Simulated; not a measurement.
# KAlS2O8, RPBE: a self-consistent calculation at fixed positions

Program: an electronic-structure code (development build), plane waves with its own PAW datasets. The cell is disordered. It was generated, and needn't be a real material.

## Input

Lengths are in Å, energies in eV and positions fractional. Keys for the starting density, mixing and convergence are left out.

```yaml
crystal:
  lattice:
    - [5.749943, 0.049759, 0.788128]
    - [-0.095604, 5.800591, -1.099587]
    - [-0.09552, -0.261913, 5.036753]
  atoms:
    - { symbol: K, position: [0.065942, 0.265611, 0.733366] }
    - { symbol: Al, position: [0.564536, 0.506563, 0.054165] }
    - { symbol: S, position: [0.355441, 0.076681, 0.145145] }
    - { symbol: S, position: [0.024004, 0.814167, 0.987588] }
    - { symbol: O, position: [0.567836, 0.246765, 0.525103] }
    - { symbol: O, position: [0.538563, 0.843791, 0.4164] }
    - { symbol: O, position: [0.864837, 0.480497, 0.340282] }
    - { symbol: O, position: [0.848499, 0.798876, 0.572507] }
    - { symbol: O, position: [0.607552, 0.040193, 0.769098] }
    - { symbol: O, position: [0.452118, 0.698925, 0.729517] }
    - { symbol: O, position: [0.727205, 0.040685, 0.197941] }
    - { symbol: O, position: [0.225411, 0.702648, 0.287127] }
kpoints:
  mp_grid: { grid: [3, 3, 4], shift: [0.5, 0.0, 0.5] }
magnetization:
  spin_polarized: false
scf:
  occupations: { method: fermi_dirac, width: 0.0457 }
  lower_state_search: "off"
hamiltonian:
  pseudopotentials: { kind: paw }
  xc: rpbe
basis:
  ecutwfc: 420
```

## Result

- Free energy: -8416.5212 eV per cell, -701.3768 eV per atom (its zero depends on the PAW datasets)
- Energy extrapolated to zero smearing: -8416.4900 eV per cell
- Valence electrons: 72
- k-points at the start of the run: 18
- Spin: not polarised

Electrons near each atom are the smooth valence density's integral over a sphere (radii in Å: K 1.40, Al 1.40, S 1.32, O 0.95). The spheres may overlap, only waves up to 11 Å⁻¹ are summed, and the values aren't ionic charges.

| Atom | Electrons |
|---|---|
| K 1 | 7.84 |
| Al 2 | 1.46 |
| S 3 | 4.92 |
| S 4 | 4.88 |
| O 5 | 5.25 |
| O 6 | 5.23 |
| O 7 | 5.25 |
| O 8 | 5.21 |
| O 9 | 5.25 |
| O 10 | 5.28 |
| O 11 | 5.28 |
| O 12 | 5.29 |

Long-wave Fourier components of the smooth valence density, as the integral over the cell of the density times exp(-iG·r), in electrons:

| h k l | d, Å | Re | Im |
|---|---|---|---|
| 1 0 0 | 5.764 | -6.03 | 7.26 |
| 0 1 0 | 5.737 | 10.0 | 6.30 |
| 0 0 1 | 4.870 | -9.72 | -0.27 |
| 0 1 -1 | 4.235 | -0.66 | -2.69 |
| 1 -1 0 | 4.078 | -11.1 | 6.18 |
| 1 1 0 | 4.055 | -5.98 | 3.87 |
| 1 0 1 | 3.944 | 5.10 | -7.71 |
| 1 -1 1 | 3.591 | -6.66 | 8.35 |
| 1 0 -1 | 3.531 | 4.15 | -5.70 |
| 0 1 1 | 3.346 | 8.09 | -0.95 |
| 1 1 -1 | 3.259 | 1.13 | 3.32 |
| 1 1 1 | 2.991 | 6.32 | -1.07 |
| 2 0 0 | 2.882 | 5.88 | -3.18 |
| 0 2 0 | 2.868 | -9.43 | -1.15 |

This state isn't known to be the ground state.
